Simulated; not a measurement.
# Hg4Sr4Ca4, r2SCAN: a self-consistent calculation at fixed positions

Program: an electronic-structure code (development build), plane waves with its own PAW datasets. The cell is a known structure type with other elements put in, at an estimated volume, with no exact symmetry. It was generated, and needn't be a real material.

## Input

Lengths are in Å, energies in eV and positions fractional. Keys for the starting density, mixing and convergence are left out.

```yaml
crystal:
  lattice:
    - [8.34926117, -0.00505059, 0.00071222]
    - [-0.00308054, 5.07216346, -0.02597532]
    - [0.00081586, -0.04875732, 9.50091297]
  atoms:
    - { symbol: Hg, position: [0.261616, 0.272746, 0.389023] }
    - { symbol: Hg, position: [0.229417, 0.762238, 0.872922] }
    - { symbol: Hg, position: [0.781228, 0.230775, 0.103267] }
    - { symbol: Hg, position: [0.737991, 0.751862, 0.593997] }
    - { symbol: Sr, position: [0.031066, 0.226857, 0.678138] }
    - { symbol: Sr, position: [0.463522, 0.747259, 0.171581] }
    - { symbol: Sr, position: [0.545528, 0.295268, 0.818805] }
    - { symbol: Sr, position: [0.959946, 0.745514, 0.326793] }
    - { symbol: Ca, position: [0.15238, 0.252131, 0.047614] }
    - { symbol: Ca, position: [0.336891, 0.74038, 0.567924] }
    - { symbol: Ca, position: [0.643459, 0.244209, 0.4181] }
    - { symbol: Ca, position: [0.838756, 0.75906, 0.912854] }
kpoints:
  mp_grid: { grid: [2, 4, 2], shift: [0.5, 0.5, 0.0] }
magnetization:
  spin_polarized: false
scf:
  occupations: { method: fermi_dirac }
  lower_state_search: "off"
hamiltonian:
  pseudopotentials: { kind: paw }
  xc: r2scan
basis:
  ecutwfc: 500
```

## Result

- Free energy: -76823.1820 eV per cell, -6401.9318 eV per atom (its zero depends on the PAW datasets)
- Energy extrapolated to zero smearing: -76822.9530 eV per cell
- Valence electrons: 160
- k-points at the start of the run: 8
- Spin: not polarised

Electrons near each atom are the smooth valence density's integral over a sphere (radii in Å: Hg 1.40, Sr 1.40, Ca 1.40). The spheres may overlap, only waves up to 11 Å⁻¹ are summed, and the values aren't ionic charges.

| Atom | Electrons |
|---|---|
| Hg 1 | 18.65 |
| Hg 2 | 18.67 |
| Hg 3 | 18.65 |
| Hg 4 | 18.67 |
| Sr 5 | 8.00 |
| Sr 6 | 7.98 |
| Sr 7 | 7.99 |
| Sr 8 | 7.99 |
| Ca 9 | 8.40 |
| Ca 10 | 8.42 |
| Ca 11 | 8.40 |
| Ca 12 | 8.41 |

Long-wave Fourier components of the smooth valence density, as its integral over the cell times exp(-iG·r), in electrons:

| h k l | d, Å | Re | Im |
|---|---|---|---|
| 0 0 1 | 9.501 | -1.77 | 2.26 |
| 1 0 0 | 8.349 | 3.14 | 0.41 |
| 1 0 1 | 6.272 | 11.5 | 2.00 |
| 1 0 -1 | 6.271 | 7.63 | -0.77 |
| 0 1 0 | 5.072 | -0.01 | 0.56 |
| 0 0 2 | 4.750 | 15.0 | 4.57 |
| 0 1 -1 | 4.494 | 32.8 | -4.16 |
| 0 1 1 | 4.455 | -26.1 | -2.79 |
| 1 -1 0 | 4.337 | 3.67 | 4.48 |
| 1 1 0 | 4.332 | 3.31 | 2.35 |
| 2 0 0 | 4.175 | -48.2 | 1.06 |
| 1 0 2 | 4.129 | 37.7 | 3.84 |
| 1 0 -2 | 4.128 | -36.6 | 4.33 |
| 1 -1 1 | 3.959 | -23.3 | 1.52 |

This state isn't known to be the ground state.
